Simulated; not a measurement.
# O6B2Ag6, r2SCAN: a self-consistent calculation at fixed positions

Program: an electronic-structure code (development build), plane waves with its own PAW datasets. The cell is a known structure type with other elements put in, then strained and with its atoms displaced. It was generated, and needn't be a real material.

## Input

Lengths are in Å, energies in eV and positions fractional. Keys for the starting density, mixing and convergence are left out.

```yaml
crystal:
  lattice:
    - [8.721436, -0.102644, 0.197452]
    - [-4.44961, 7.44657, -0.059335]
    - [0.080365, 0.018512, 3.599654]
  atoms:
    - { symbol: O, position: [0.563535, 0.150728, 0.238409] }
    - { symbol: O, position: [0.399453, 0.560457, 0.760635] }
    - { symbol: O, position: [0.829958, 0.398164, 0.239039] }
    - { symbol: O, position: [0.401554, 0.821891, 0.749753] }
    - { symbol: O, position: [0.581172, 0.443469, 0.282072] }
    - { symbol: O, position: [0.154917, 0.587439, 0.747501] }
    - { symbol: B, position: [0.668805, 0.330607, 0.23928] }
    - { symbol: B, position: [0.319964, 0.648023, 0.75299] }
    - { symbol: Ag, position: [0.294802, 0.366866, 0.202826] }
    - { symbol: Ag, position: [0.950516, 0.301049, 0.760259] }
    - { symbol: Ag, position: [0.641054, 0.950621, 0.235667] }
    - { symbol: Ag, position: [0.719899, 0.659952, 0.76307] }
    - { symbol: Ag, position: [0.051763, 0.703999, 0.25058] }
    - { symbol: Ag, position: [0.357992, 0.076215, 0.732703] }
kpoints:
  mp_grid: { grid: [3, 3, 5], shift: [0.5, 0.0, 0.0] }
magnetization:
  spin_polarized: false
scf:
  occupations: { method: cold, width: 0.0123 }
  lower_state_search: "off"
hamiltonian:
  pseudopotentials: { kind: paw }
  xc: r2scan
basis:
  ecutwfc: 500
```

## Result

- Free energy: -49340.7637 eV per cell, -3524.3403 eV per atom (its zero depends on the PAW datasets)
- Energy extrapolated to zero smearing: -49340.7636 eV per cell
- Valence electrons: 156
- k-points at the start of the run: 23
- Spin: not polarised

Electrons near each atom are the smooth valence density's integral over a sphere (radii in Å: O 0.95, B 1.15, Ag 1.40). The spheres may overlap, only waves up to 11 Å⁻¹ are summed, and the values aren't ionic charges.

| Atom | Electrons |
|---|---|
| O 1 | 5.88 |
| O 2 | 5.94 |
| O 3 | 6.00 |
| O 4 | 5.86 |
| O 5 | 5.68 |
| O 6 | 5.96 |
| B 7 | 5.87 |
| B 8 | 6.92 |
| Ag 9 | 17.92 |
| Ag 10 | 17.86 |
| Ag 11 | 17.83 |
| Ag 12 | 17.79 |
| Ag 13 | 17.79 |
| Ag 14 | 17.80 |

Long-wave Fourier components of the smooth valence density, as its integral over the cell times exp(-iG·r), in electrons:

| h k l | d, Å | Re | Im |
|---|---|---|---|
| 1 -1 0 | 7.587 | -14.6 | 0.49 |
| 1 0 0 | 7.429 | -13.0 | -1.42 |
| 0 1 0 | 7.393 | -16.6 | -0.74 |
| 2 -1 0 | 4.356 | -24.5 | -0.39 |
| 1 -2 0 | 4.335 | -30.7 | -4.19 |
| 1 1 0 | 4.246 | -31.5 | 5.49 |
| 2 -2 0 | 3.794 | -6.62 | -3.02 |
| 2 0 0 | 3.714 | -5.35 | 3.18 |
| 0 2 0 | 3.697 | -5.95 | -2.20 |
| 0 0 1 | 3.597 | 5.98 | 0.68 |
| 1 0 1 | 3.295 | 7.16 | 1.83 |
| 1 -1 1 | 3.293 | -1.51 | 7.67 |
| 0 1 1 | 3.249 | -7.21 | -2.95 |
| 0 1 -1 | 3.220 | 1.14 | -0.94 |

This state isn't known to be the ground state.
